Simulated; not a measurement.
# Y2O4Cu2, r2SCAN: a self-consistent calculation at fixed positions

Program: an electronic-structure code (development build), plane waves with its own PAW datasets. The cell is a slab in vacuum. It was generated, and needn't be a real material.

## Input

Lengths are in Å, energies in eV and positions fractional. Keys for the starting density, mixing and convergence are left out.

```yaml
crystal:
  lattice:
    - [3.459332, 0.0, 0.0]
    - [1.744952, 3.071413, 0.0]
    - [0.0, 0.0, 21.04418]
  atoms:
    - { symbol: "Y", position: [0.966435, 0.954638, 0.441212] }
    - { symbol: "Y", position: [0.009472, 0.957614, 0.177261] }
    - { symbol: O, position: [0.267751, 0.212877, 0.498601] }
    - { symbol: O, position: [0.668808, 0.597791, 0.222292] }
    - { symbol: O, position: [0.323999, 0.240725, 0.135865] }
    - { symbol: O, position: [0.630169, 0.545436, 0.40041] }
    - { symbol: Cu, position: [0.351683, 0.354949, 0.042838] }
    - { symbol: Cu, position: [0.636338, 0.624634, 0.311098] }
kpoints:
  mp_grid: { grid: [6, 6, 1], shift: [0.5, 0.5, 0.0] }
magnetization:
  spin_polarized: false
scf:
  occupations: { method: fermi_dirac }
  lower_state_search: "off"
hamiltonian:
  pseudopotentials: { kind: paw }
  xc: r2scan
basis:
  ecutwfc: 500
```

## Result

- Free energy: -23261.6090 eV per cell, -2907.7011 eV per atom (its zero depends on the PAW datasets)
- Energy extrapolated to zero smearing: -23261.5303 eV per cell
- Valence electrons: 84
- k-points at the start of the run: 18
- Spin: not polarised

Electrons near each atom are the smooth valence density's integral over a sphere (radii in Å: Y 1.40, O 0.95, Cu 1.40). The spheres may overlap, only waves up to 11 Å⁻¹ are summed, and the values aren't ionic charges.

| Atom | Electrons |
|---|---|
| Y 1 | 9.25 |
| Y 2 | 9.27 |
| O 3 | 5.58 |
| O 4 | 5.79 |
| O 5 | 5.80 |
| O 6 | 5.81 |
| Cu 7 | 18.09 |
| Cu 8 | 18.75 |

Long-wave Fourier components of the smooth valence density, as its integral over the cell times exp(-iG·r), in electrons:

| h k l | d, Å | Re | Im |
|---|---|---|---|
| 0 0 1 | 21.044 | -0.10 | -50.0 |
| 0 0 2 | 10.522 | 5.28 | -0.11 |
| 0 0 3 | 7.015 | 3.74 | -15.8 |
| 0 0 4 | 5.261 | 7.40 | -7.65 |
| 0 0 5 | 4.209 | -2.52 | -11.5 |
| 0 0 6 | 3.507 | 11.9 | -3.80 |
| 0 1 0 | 3.071 | -15.9 | -3.45 |
| 0 1 1 | 3.039 | 2.95 | -3.34 |
| 0 1 -1 | 3.039 | -13.3 | -26.5 |
| 1 1 0 | 3.021 | -2.24 | -4.30 |
| 1 0 0 | 3.008 | -15.7 | -1.17 |
| 0 0 7 | 3.006 | 3.82 | -28.3 |
| 1 1 1 | 2.990 | -18.8 | 19.4 |
| 1 1 -1 | 2.990 | 7.83 | 23.1 |

This state isn't known to be the ground state.
